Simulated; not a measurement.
# Si8Li4Ca4, r2SCAN: a self-consistent calculation at fixed positions

Program: an electronic-structure code (development build), plane waves with its own PAW datasets. The cell is strained, with displaced atoms. It was generated, and needn't be a real material.

## Input

Lengths are in Å, energies in eV and positions fractional. Keys for the starting density, mixing and convergence are left out.

```yaml
crystal:
  lattice:
    - [8.417435, 0.155259, 0.150812]
    - [0.073933, 3.897607, 0.015515]
    - [0.202027, 0.043646, 10.41981]
  atoms:
    - { symbol: Si, position: [0.259654, 0.237201, 0.411283] }
    - { symbol: Si, position: [0.25337, 0.801585, 0.941347] }
    - { symbol: Si, position: [0.713432, 0.271669, 0.052503] }
    - { symbol: Si, position: [0.774577, 0.791881, 0.57222] }
    - { symbol: Li, position: [0.996659, 0.210649, 0.609429] }
    - { symbol: Li, position: [0.506807, 0.770392, 0.095506] }
    - { symbol: Li, position: [0.492213, 0.258375, 0.894571] }
    - { symbol: Li, position: [0.00681, 0.757696, 0.38287] }
    - { symbol: Si, position: [0.670054, 0.266119, 0.679163] }
    - { symbol: Si, position: [0.846851, 0.754105, 0.176033] }
    - { symbol: Si, position: [0.161917, 0.296011, 0.821626] }
    - { symbol: Si, position: [0.324342, 0.761338, 0.31943] }
    - { symbol: Ca, position: [0.115845, 0.271701, 0.119308] }
    - { symbol: Ca, position: [0.36725, 0.753086, 0.637518] }
    - { symbol: Ca, position: [0.661949, 0.310096, 0.35521] }
    - { symbol: Ca, position: [0.858371, 0.776134, 0.874524] }
kpoints:
  mp_grid: { grid: [2, 5, 2], shift: [0.0, 0.0, 0.0] }
magnetization:
  spin_polarized: false
scf:
  occupations: { method: fermi_dirac, width: 0.09 }
  lower_state_search: "off"
hamiltonian:
  pseudopotentials: { kind: paw }
  xc: r2scan
basis:
  ecutwfc: 500
```

## Result

- Free energy: -13225.1900 eV per cell, -826.5744 eV per atom (its zero depends on the PAW datasets)
- Energy extrapolated to zero smearing: -13225.1372 eV per cell
- Valence electrons: 84
- k-points at the start of the run: 12
- Spin: not polarised

Electrons near each atom are the smooth valence density's integral over a sphere (radii in Å: Si 1.40, Li 1.40, Ca 1.40). The spheres may overlap, only waves up to 11 Å⁻¹ are summed, and the values aren't ionic charges.

| Atom | Electrons |
|---|---|
| Si 1 | 3.49 |
| Si 2 | 3.32 |
| Si 3 | 3.24 |
| Si 4 | 3.35 |
| Li 5 | 2.67 |
| Li 6 | 2.73 |
| Li 7 | 2.74 |
| Li 8 | 2.70 |
| Si 9 | 3.32 |
| Si 10 | 3.22 |
| Si 11 | 3.28 |
| Si 12 | 3.49 |
| Ca 13 | 8.47 |
| Ca 14 | 8.36 |
| Ca 15 | 8.39 |
| Ca 16 | 8.44 |

Long-wave Fourier components of the smooth valence density, as the integral over the cell of the density times exp(-iG·r), in electrons:

| h k l | d, Å | Re | Im |
|---|---|---|---|
| 0 0 1 | 10.414 | 2.56 | -0.16 |
| 1 0 0 | 8.409 | 1.68 | 1.67 |
| 1 0 1 | 6.664 | 9.39 | -1.23 |
| 1 0 -1 | 6.427 | 7.69 | 1.25 |
| 0 0 2 | 5.207 | -0.17 | 0.29 |
| 1 0 2 | 4.502 | -7.56 | -0.38 |
| 1 0 -2 | 4.355 | 9.62 | -0.55 |
| 2 0 0 | 4.204 | -7.99 | 0.62 |
| 2 0 1 | 3.950 | -11.8 | -1.79 |
| 0 1 0 | 3.896 | -0.97 | 0.43 |
| 2 0 -1 | 3.849 | 16.2 | -2.52 |
| 0 1 1 | 3.657 | -9.03 | 2.27 |
| 0 1 -1 | 3.640 | 10.5 | -3.66 |
| 1 1 0 | 3.586 | 2.24 | -1.89 |

This state isn't known to be the ground state.
